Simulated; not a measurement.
# Rh3NdB, PBE: a self-consistent calculation at fixed positions

Program: an electronic-structure code (development build), plane waves with its own PAW datasets. The cell matches entry 1511263 of the Crystallography Open Database, at 1.042 times its volume per atom.

## Input

Lengths are in Å, energies in eV and positions fractional. Keys for the starting density, mixing and convergence are left out.

```yaml
crystal:
  lattice:
    - [4.267557, 0.0, 0.0]
    - [0.0, 4.267557, 0.0]
    - [0.0, 0.0, 4.267557]
  atoms:
    - { symbol: Rh, position: [0.0, 0.5, 0.5] }
    - { symbol: Rh, position: [0.5, 0.0, 0.5] }
    - { symbol: Rh, position: [0.5, 0.5, 0.0] }
    - { symbol: Nd, position: [0.0, 0.0, 0.0] }
    - { symbol: B, position: [0.5, 0.5, 0.5] }
kpoints:
  mp_grid: { grid: [4, 4, 4], shift: [0.0, 0.0, 0.0] }
magnetization:
  spin_polarized: false
scf:
  occupations: { method: gaussian, width: 0.065 }
  lower_state_search: "off"
hamiltonian:
  pseudopotentials: { kind: paw }
  xc: pbe
basis:
  ecutwfc: 420
```

## Result

- Free energy: -26697.1797 eV per cell, -5339.4359 eV per atom (its zero depends on the PAW datasets)
- Energy extrapolated to zero smearing: -26697.1458 eV per cell
- Valence electrons: 68
- k-points at the start of the run: 10
- Spin: not polarised

Electrons near each atom are the smooth valence density's integral over a sphere (radii in Å: Rh 1.40, Nd 1.40, B 1.15). The spheres may overlap, only waves up to 11 Å⁻¹ are summed, and the values aren't ionic charges.

| Atom | Electrons |
|---|---|
| Rh 1 | 16.38 |
| Rh 2 | 16.38 |
| Rh 3 | 16.38 |
| Nd 4 | 11.60 |
| B 5 | 3.23 |

Long-wave Fourier components of the smooth valence density, as its integral over the cell times exp(-iG·r), in electrons:

| h k l | d, Å | Re | Im |
|---|---|---|---|
| 0 0 1 | 4.268 | -6.12 | 0.00 |
| 0 1 0 | 4.268 | -6.12 | 0.00 |
| 1 0 0 | 4.268 | -6.12 | 0.00 |
| 0 1 1 | 3.018 | -2.89 | 0.00 |
| 0 1 -1 | 3.018 | -2.89 | 0.00 |
| 1 0 1 | 3.018 | -2.89 | 0.00 |
| 1 0 -1 | 3.018 | -2.89 | 0.00 |
| 1 1 0 | 3.018 | -2.89 | 0.00 |
| 1 -1 0 | 3.018 | -2.89 | 0.00 |
| 1 1 1 | 2.464 | 30.3 | 0.00 |
| 1 1 -1 | 2.464 | 30.3 | 0.00 |
| 1 -1 1 | 2.464 | 30.3 | 0.00 |
| 1 -1 -1 | 2.464 | 30.3 | 0.00 |
| 0 0 2 | 2.134 | 26.2 | 0.00 |

This state isn't known to be the ground state.
